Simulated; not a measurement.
# Ir6Hf2B8, a composed functional: a self-consistent calculation at fixed positions

Program: an electronic-structure code (development build), plane waves with its own PAW datasets. The cell is strained, with displaced atoms. It was generated, and needn't be a real material.

## Input

Lengths are in Å, energies in eV and positions fractional. Keys for the starting density, mixing and convergence are left out.

```yaml
crystal:
  lattice:
    - [7.997487, -0.105049, 0.054239]
    - [-4.089718, 6.467223, -0.039009]
    - [0.025057, -0.006342, 3.6079]
  atoms:
    - { symbol: Ir, position: [0.078136, 0.330932, 0.232615] }
    - { symbol: Ir, position: [0.733892, 0.065642, 0.742894] }
    - { symbol: Ir, position: [0.661308, 0.74615, 0.245993] }
    - { symbol: Ir, position: [0.93385, 0.674404, 0.73482] }
    - { symbol: Ir, position: [0.253699, 0.918629, 0.292859] }
    - { symbol: Ir, position: [0.340341, 0.260269, 0.748374] }
    - { symbol: Hf, position: [0.328999, 0.644514, 0.75581] }
    - { symbol: Hf, position: [0.670294, 0.345272, 0.236133] }
    - { symbol: B, position: [0.99777, 0.999749, 0.988796] }
    - { symbol: B, position: [0.987928, 0.004889, 0.477077] }
    - { symbol: B, position: [0.391631, 0.447053, 0.22708] }
    - { symbol: B, position: [0.955418, 0.394829, 0.743038] }
    - { symbol: B, position: [0.582514, 0.968965, 0.238219] }
    - { symbol: B, position: [0.594024, 0.545201, 0.771549] }
    - { symbol: B, position: [0.041163, 0.608807, 0.228566] }
    - { symbol: B, position: [0.419607, 0.026537, 0.75704] }
kpoints:
  mp_grid: { grid: [3, 3, 5], shift: [0.0, 0.5, 0.0] }
magnetization:
  spin_polarized: false
scf:
  occupations: { method: fermi_dirac }
  lower_state_search: "off"
hamiltonian:
  pseudopotentials: { kind: paw }
  xc: { exchange: rpw86, correlation: pbe }
basis:
  ecutwfc: 420
```

## Result

- Free energy: -104931.3653 eV per cell, -6558.2103 eV per atom (its zero depends on the PAW datasets)
- Energy extrapolated to zero smearing: -104931.3001 eV per cell
- Valence electrons: 178
- k-points at the start of the run: 23
- Spin: not polarised

Electrons near each atom are the smooth valence density's integral over a sphere (radii in Å: Ir 1.40, Hf 1.40, B 1.15). The spheres may overlap, only waves up to 11 Å⁻¹ are summed, and the values aren't ionic charges.

| Atom | Electrons |
|---|---|
| Ir 1 | 16.29 |
| Ir 2 | 16.37 |
| Ir 3 | 16.35 |
| Ir 4 | 16.25 |
| Ir 5 | 16.37 |
| Ir 6 | 16.37 |
| Hf 7 | 24.08 |
| Hf 8 | 24.01 |
| B 9 | 2.92 |
| B 10 | 2.95 |
| B 11 | 3.26 |
| B 12 | 3.08 |
| B 13 | 3.22 |
| B 14 | 3.22 |
| B 15 | 3.23 |
| B 16 | 3.11 |

Long-wave Fourier components of the smooth valence density, as its integral over the cell times exp(-iG·r), in electrons:

| h k l | d, Å | Re | Im |
|---|---|---|---|
| 1 -1 0 | 6.869 | -8.95 | 1.57 |
| 1 0 0 | 6.703 | -12.0 | -0.95 |
| 0 1 0 | 6.413 | -15.1 | 0.65 |
| 2 -1 0 | 3.997 | 7.09 | -2.42 |
| 1 -2 0 | 3.814 | 8.39 | -0.31 |
| 1 1 0 | 3.728 | 9.61 | 3.96 |
| 0 0 1 | 3.608 | -0.02 | 0.36 |
| 2 -2 0 | 3.435 | -37.1 | 3.55 |
| 2 0 0 | 3.352 | -29.3 | -2.30 |
| 1 -1 1 | 3.212 | -16.3 | 3.87 |
| 0 2 0 | 3.207 | -22.0 | 1.89 |
| 1 0 1 | 3.190 | 17.2 | 1.61 |
| 1 -1 -1 | 3.176 | 18.3 | 2.84 |
| 1 0 -1 | 3.164 | -19.7 | 3.08 |

This state isn't known to be the ground state.
